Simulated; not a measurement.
# Ga10Pd2B, BLYP: a self-consistent calculation at fixed positions

Program: an electronic-structure code (development build), plane waves with its own PAW datasets. The cell is a crystal's, with a point defect. It was generated, and needn't be a real material.

## Input

Lengths are in Å, energies in eV and positions fractional. Keys for the starting density, mixing and convergence are left out.

```yaml
crystal:
  lattice:
    - [0.001481, 6.520726, -0.006269]
    - [6.512882, 0.001481, -0.001472]
    - [3.258324, 3.265966, -5.06345]
  atoms:
    - { symbol: Ga, position: [0.989039, 0.982711, 0.990713], spin: 0.0 }
    - { symbol: Ga, position: [0.501369, 0.516251, 0.987992], spin: 0.0 }
    - { symbol: Pd, position: [0.257892, 0.247257, 0.486607], spin: 1.0 }
    - { symbol: Pd, position: [0.769829, 0.765458, 0.483766], spin: 1.0 }
    - { symbol: Ga, position: [0.800729, 0.300156, 0.703463], spin: 0.0 }
    - { symbol: Ga, position: [0.296943, 0.49433, 0.713425], spin: 0.0 }
    - { symbol: Ga, position: [0.490275, 0.001383, 0.710241], spin: 0.0 }
    - { symbol: Ga, position: [0.976686, 0.788592, 0.740082], spin: 0.0 }
    - { symbol: Ga, position: [0.720778, 0.50974, 0.280552], spin: 0.0 }
    - { symbol: Ga, position: [0.197531, 0.713295, 0.296495], spin: 0.0 }
    - { symbol: Ga, position: [0.005161, 0.20073, 0.275046], spin: 0.0 }
    - { symbol: Ga, position: [0.519715, 0.019943, 0.274784], spin: 0.0 }
    - { symbol: B, position: [0.664198, 0.855313, 0.032361], spin: 0.0 }
kpoints:
  mp_grid: { grid: [4, 4, 4], shift: [0.5, 0.5, 0.5] }
magnetization:
  spin_polarized: true
scf:
  occupations: { method: fermi_dirac }
hamiltonian:
  pseudopotentials: { kind: paw }
  xc: blyp
basis:
  ecutwfc: 420
```

## Result

- Free energy: -52058.2252 eV per cell, -4004.4789 eV per atom (its zero depends on the PAW datasets)
- Energy extrapolated to zero smearing: -52058.1378 eV per cell
- Valence electrons: 169
- k-points at the start of the run: 32
- Spin: collinear, with every site's spin moment under 0.01 μB

Electrons near each atom are the smooth valence density's integral over a sphere (radii in Å: Ga 1.40, Pd 1.40, B 1.15). The spheres may overlap, only waves up to 11 Å⁻¹ are summed, and the values aren't ionic charges.

| Atom | Electrons |
|---|---|
| Ga 1 | 12.30 |
| Ga 2 | 12.01 |
| Pd 3 | 17.51 |
| Pd 4 | 17.58 |
| Ga 5 | 11.96 |
| Ga 6 | 11.86 |
| Ga 7 | 11.92 |
| Ga 8 | 12.08 |
| Ga 9 | 12.09 |
| Ga 10 | 11.96 |
| Ga 11 | 11.94 |
| Ga 12 | 12.05 |
| B 13 | 2.72 |

Long-wave Fourier components of the smooth valence density, as its integral over the cell times exp(-iG·r), in electrons:

| h k l | d, Å | Re | Im |
|---|---|---|---|
| 1 0 1 | 5.486 | 0.37 | 2.03 |
| 0 1 1 | 5.478 | 0.39 | 3.20 |
| 1 0 0 | 5.476 | 1.79 | 5.17 |
| 0 1 0 | 5.476 | 3.24 | 3.44 |
| 0 0 1 | 5.060 | -24.0 | -1.99 |
| 1 1 1 | 4.609 | 19.5 | 1.37 |
| 1 -1 0 | 4.607 | 22.5 | -0.66 |
| 1 1 2 | 3.410 | -5.77 | 3.06 |
| 1 -1 1 | 3.408 | 1.70 | 2.68 |
| 1 -1 -1 | 3.405 | 2.36 | 2.37 |
| 1 1 0 | 3.404 | -3.55 | 5.46 |
| 2 0 1 | 3.260 | 18.3 | -0.72 |
| 0 2 1 | 3.256 | 18.7 | 4.10 |
| 1 0 2 | 2.998 | 0.24 | 3.52 |

This state isn't known to be the ground state.
